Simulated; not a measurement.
# WCu2S4, r2SCAN: a self-consistent calculation at fixed positions

Program: an electronic-structure code (development build), plane waves with its own PAW datasets. The cell matches entry 7117863 of the Crystallography Open Database, at 1.015 times its volume per atom.

## Input

Lengths are in Å, energies in eV and positions fractional. Keys for the starting density, mixing and convergence are left out.

```yaml
crystal:
  lattice:
    - [-2.7356734, 2.7356734, 5.05937879]
    - [2.7356734, -2.7356734, 5.05937879]
    - [2.7356734, 2.7356734, -5.05937879]
  atoms:
    - { symbol: W, position: [0.0, 0.0, 0.0] }
    - { symbol: Cu, position: [0.0, 0.5, 0.5] }
    - { symbol: Cu, position: [0.5, 0.0, 0.5] }
    - { symbol: S, position: [0.357, 0.357, 0.4762] }
    - { symbol: S, position: [0.643, 0.1192, 0.0] }
    - { symbol: S, position: [0.8808, 0.8808, 0.5238] }
    - { symbol: S, position: [0.1192, 0.643, 0.0] }
kpoints:
  mp_grid: { grid: [4, 4, 5], shift: [0.0, 0.0, 0.5] }
magnetization:
  spin_polarized: false
scf:
  occupations: { method: fermi_dirac }
hamiltonian:
  pseudopotentials: { kind: paw }
  xc: r2scan
basis:
  ecutwfc: 500
```

## Result

- Free energy: -27286.7385 eV per cell, -3898.1055 eV per atom (its zero depends on the PAW datasets)
- Energy extrapolated to zero smearing: -27286.7384 eV per cell
- Valence electrons: 76
- k-points at the start of the run: 27
- Spin: not polarised

Electrons near each atom are the smooth valence density's integral over a sphere (radii in Å: W 1.40, Cu 1.40, S 1.32). The spheres may overlap, only waves up to 11 Å⁻¹ are summed, and the values aren't ionic charges.

| Atom | Electrons |
|---|---|
| W 1 | 13.04 |
| Cu 2 | 18.93 |
| Cu 3 | 18.93 |
| S 4 | 5.55 |
| S 5 | 5.55 |
| S 6 | 5.55 |
| S 7 | 5.55 |

Long-wave Fourier components of the smooth valence density, as its integral over the cell times exp(-iG·r), in electrons:

| h k l | d, Å | Re | Im |
|---|---|---|---|
| 1 1 -1 | 5.059 | 46.3 | 0.00 |
| 0 1 0 | 4.813 | 11.5 | 0.00 |
| 0 1 -1 | 4.813 | 11.5 | 0.00 |
| 1 0 0 | 4.813 | 11.5 | 0.00 |
| 1 0 -1 | 4.813 | 11.5 | 0.00 |
| 0 0 1 | 3.869 | -22.6 | 0.00 |
| 1 -1 0 | 3.869 | -22.6 | 0.00 |
| 1 1 0 | 3.073 | -21.9 | 10.8 |
| 0 2 -1 | 3.073 | -21.9 | -10.8 |
| 1 1 -2 | 3.073 | -21.9 | 10.8 |
| 2 0 -1 | 3.073 | -21.9 | -10.8 |
| 1 2 -2 | 2.871 | 6.42 | 0.00 |
| 1 2 -1 | 2.871 | 6.42 | 0.00 |
| 2 1 -1 | 2.871 | 6.42 | 0.00 |

This state isn't known to be the ground state.
